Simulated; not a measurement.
# Se8Nb4Na4, PBE: a self-consistent calculation at fixed positions

Program: an electronic-structure code (development build), plane waves with its own PAW datasets. The cell is a slab in vacuum. It was generated, and needn't be a real material.

## Input

Lengths are in Å, energies in eV and positions fractional. Keys for the starting density, mixing and convergence are left out.

```yaml
crystal:
  lattice:
    - [3.70062, 0.0, 0.0]
    - [1.839633, -2.953857, 0.0]
    - [0.0, 0.0, 38.74079]
  atoms:
    - { symbol: Se, position: [0.297908, 0.266363, 0.277146] }
    - { symbol: Se, position: [0.242069, 0.231334, 0.65815] }
    - { symbol: Se, position: [0.621409, 0.702481, 0.08146] }
    - { symbol: Se, position: [0.594368, 0.611677, 0.466204] }
    - { symbol: Se, position: [0.338172, 0.249268, 0.360339] }
    - { symbol: Se, position: [0.210228, 0.235122, 0.736396] }
    - { symbol: Se, position: [0.657619, 0.667015, 0.164872] }
    - { symbol: Se, position: [0.649781, 0.528973, 0.544896] }
    - { symbol: Nb, position: [0.976134, 0.979447, 0.317736] }
    - { symbol: Nb, position: [0.950847, 0.853345, 0.700866] }
    - { symbol: Nb, position: [0.016524, 0.955466, 0.125685] }
    - { symbol: Nb, position: [0.927783, 0.949526, 0.509271] }
    - { symbol: Na, position: [0.001258, 0.953016, 0.217742] }
    - { symbol: Na, position: [0.942858, 0.8624, 0.604231] }
    - { symbol: Na, position: [0.985948, 0.004086, 0.026966] }
    - { symbol: Na, position: [0.891455, 0.951159, 0.41142] }
kpoints:
  mp_grid: { grid: [6, 6, 1], shift: [0.5, 0.5, 0.0] }
magnetization:
  spin_polarized: false
scf:
  occupations: { method: fermi_dirac }
  lower_state_search: "off"
hamiltonian:
  pseudopotentials: { kind: paw }
  xc: pbe
basis:
  ecutwfc: 420
```

## Result

- Free energy: -67919.6929 eV per cell, -4244.9808 eV per atom (its zero depends on the PAW datasets)
- Energy extrapolated to zero smearing: -67919.6467 eV per cell
- Valence electrons: 216
- k-points at the start of the run: 18
- Spin: not polarised

Electrons near each atom are the smooth valence density's integral over a sphere (radii in Å: Se 1.40, Nb 1.40, Na 1.40). The spheres may overlap, only waves up to 11 Å⁻¹ are summed, and the values aren't ionic charges.

| Atom | Electrons |
|---|---|
| Se 1 | 15.25 |
| Se 2 | 15.24 |
| Se 3 | 15.15 |
| Se 4 | 15.20 |
| Se 5 | 15.22 |
| Se 6 | 15.39 |
| Se 7 | 15.31 |
| Se 8 | 15.54 |
| Nb 9 | 11.40 |
| Nb 10 | 11.62 |
| Nb 11 | 11.41 |
| Nb 12 | 11.67 |
| Na 13 | 8.29 |
| Na 14 | 8.29 |
| Na 15 | 8.25 |
| Na 16 | 8.37 |

Long-wave Fourier components of the smooth valence density, as the integral over the cell of the density times exp(-iG·r), in electrons:

| h k l | d, Å | Re | Im |
|---|---|---|---|
| 0 0 1 | 38.741 | -49.0 | -36.7 |
| 0 0 2 | 19.370 | -11.2 | -44.8 |
| 0 0 3 | 12.914 | 10.2 | -28.5 |
| 0 0 4 | 9.685 | 5.09 | -1.59 |
| 0 0 5 | 7.748 | -43.8 | 13.7 |
| 0 0 6 | 6.457 | 14.3 | -10.7 |
| 0 0 7 | 5.534 | 5.84 | -4.13 |
| 0 0 8 | 4.843 | 2.63 | -4.19 |
| 0 0 9 | 4.304 | -10.0 | 3.74 |
| 0 0 10 | 3.874 | -14.7 | 3.38 |
| 0 0 11 | 3.522 | 27.2 | -7.18 |
| 0 0 12 | 3.228 | -0.42 | 1.22 |
| 1 0 0 | 3.141 | 16.3 | 2.98 |
| 1 1 0 | 3.131 | -3.14 | -7.12 |

This state isn't known to be the ground state.
